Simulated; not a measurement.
# La2Al2Tl2, PBE: a self-consistent calculation at fixed positions

Program: an electronic-structure code (development build), plane waves with its own PAW datasets. The cell is a known structure type with other elements put in, then strained and with its atoms displaced. It was generated, and needn't be a real material.

## Input

Lengths are in Å, energies in eV and positions fractional. Keys for the starting density, mixing and convergence are left out.

```yaml
crystal:
  lattice:
    - [0.071089, 4.75762, -0.033194]
    - [4.572437, 0.071089, -0.155717]
    - [2.589767, 2.471484, -7.411153]
  atoms:
    - { symbol: La, position: [0.593958, 0.573175, 0.81883] }
    - { symbol: La, position: [0.358658, 0.858624, 0.323067] }
    - { symbol: Al, position: [0.165273, 0.12638, 0.668311] }
    - { symbol: Al, position: [0.908264, 0.390884, 0.177847] }
    - { symbol: Tl, position: [0.969991, 0.023566, 0.995224] }
    - { symbol: Tl, position: [0.738059, 0.230029, 0.480544] }
kpoints:
  mp_grid: { grid: [4, 4, 3], shift: [0.5, 0.0, 0.5] }
magnetization:
  spin_polarized: false
scf:
  occupations: { method: methfessel_paxton, width: 0.1186 }
  lower_state_search: "off"
hamiltonian:
  pseudopotentials: { kind: paw }
  xc: pbe
basis:
  ecutwfc: 420
```

## Result

- Free energy: -36463.8261 eV per cell, -6077.3043 eV per atom (its zero depends on the PAW datasets)
- Energy extrapolated to zero smearing: -36463.8266 eV per cell
- Valence electrons: 54
- k-points at the start of the run: 24
- Spin: not polarised

Electrons near each atom are the smooth valence density's integral over a sphere (radii in Å: La 1.40, Al 1.40, Tl 1.40). The spheres may overlap, only waves up to 11 Å⁻¹ are summed, and the values aren't ionic charges.

| Atom | Electrons |
|---|---|
| La 1 | 8.16 |
| La 2 | 8.19 |
| Al 3 | 2.19 |
| Al 4 | 2.47 |
| Tl 5 | 11.63 |
| Tl 6 | 11.69 |

Long-wave Fourier components of the smooth valence density, as its integral over the cell times exp(-iG·r), in electrons:

| h k l | d, Å | Re | Im |
|---|---|---|---|
| 0 0 1 | 7.303 | -0.26 | -1.03 |
| 1 0 1 | 4.540 | 4.87 | -4.22 |
| 1 0 0 | 4.505 | 0.96 | 9.47 |
| 0 1 1 | 4.444 | 3.80 | -0.06 |
| 0 1 0 | 4.270 | 8.62 | -4.69 |
| 0 0 2 | 3.651 | 8.60 | 9.09 |
| 0 1 2 | 3.452 | 6.31 | -12.0 |
| 1 0 2 | 3.425 | 9.62 | 3.72 |
| 1 0 -1 | 3.380 | 11.7 | -2.20 |
| 1 1 1 | 3.342 | 0.48 | -0.22 |
| 1 -1 0 | 3.244 | -0.51 | 2.18 |
| 0 1 -1 | 3.218 | 2.68 | 10.6 |
| 1 1 2 | 3.111 | 17.1 | 11.8 |
| 1 -1 -1 | 3.011 | 15.7 | -7.18 |

This state isn't known to be the ground state.
